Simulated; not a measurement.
# Au2Br6, PBE: a self-consistent calculation at fixed positions

Program: an electronic-structure code (development build), plane waves with its own PAW datasets. The cell is a known structure type with other elements put in, then strained and with its atoms displaced. It was generated, and needn't be a real material.

## Input

Lengths are in Å, energies in eV and positions fractional. Keys for the starting density, mixing and convergence are left out.

```yaml
crystal:
  lattice:
    - [7.459127, 0.010008, 0.044694]
    - [-3.720896, 6.378506, 0.004328]
    - [0.024918, 0.017172, 4.114544]
  atoms:
    - { symbol: Au, position: [0.306687, 0.692485, 0.250783] }
    - { symbol: Au, position: [0.662473, 0.329411, 0.746073] }
    - { symbol: Br, position: [0.384611, 0.284128, 0.242506] }
    - { symbol: Br, position: [0.098128, 0.42126, 0.733459] }
    - { symbol: Br, position: [0.692311, 0.069694, 0.251789] }
    - { symbol: Br, position: [0.616694, 0.681756, 0.805856] }
    - { symbol: Br, position: [0.934194, 0.627943, 0.235256] }
    - { symbol: Br, position: [0.25879, 0.892004, 0.762835] }
kpoints:
  mp_grid: { grid: [3, 3, 5], shift: [0.5, 0.0, 0.0] }
magnetization:
  spin_polarized: false
scf:
  occupations: { method: fermi_dirac }
  lower_state_search: "off"
hamiltonian:
  pseudopotentials: { kind: paw }
  xc: pbe
basis:
  ecutwfc: 420
```

## Result

- Free energy: -42994.1248 eV per cell, -5374.2656 eV per atom (its zero depends on the PAW datasets)
- Energy extrapolated to zero smearing: -42993.9308 eV per cell
- Valence electrons: 80
- k-points at the start of the run: 23
- Spin: not polarised

Electrons near each atom are the smooth valence density's integral over a sphere (radii in Å: Au 1.40, Br 1.40). The spheres may overlap, only waves up to 11 Å⁻¹ are summed, and the values aren't ionic charges.

| Atom | Electrons |
|---|---|
| Au 1 | 17.73 |
| Au 2 | 17.59 |
| Br 3 | 5.94 |
| Br 4 | 6.01 |
| Br 5 | 5.96 |
| Br 6 | 5.94 |
| Br 7 | 6.01 |
| Br 8 | 6.02 |

Long-wave Fourier components of the smooth valence density, as its integral over the cell times exp(-iG·r), in electrons:

| h k l | d, Å | Re | Im |
|---|---|---|---|
| 1 0 0 | 6.447 | -15.7 | -2.70 |
| 1 -1 0 | 6.433 | -23.6 | -5.10 |
| 0 1 0 | 6.383 | -16.9 | 3.08 |
| 0 0 1 | 4.114 | 1.49 | -0.26 |
| 2 -1 0 | 3.729 | 14.7 | 6.93 |
| 1 1 0 | 3.700 | 19.3 | 3.18 |
| 1 -2 0 | 3.692 | 17.8 | 6.00 |
| 1 0 1 | 3.491 | -18.5 | -0.86 |
| 1 -1 1 | 3.476 | 16.5 | 3.09 |
| 0 1 1 | 3.471 | 17.5 | -1.69 |
| 1 -1 -1 | 3.456 | -13.7 | -3.59 |
| 1 0 -1 | 3.446 | 16.7 | 1.85 |
| 0 1 -1 | 3.445 | -17.6 | 5.17 |
| 2 0 0 | 3.224 | -16.5 | -5.36 |

This state isn't known to be the ground state.
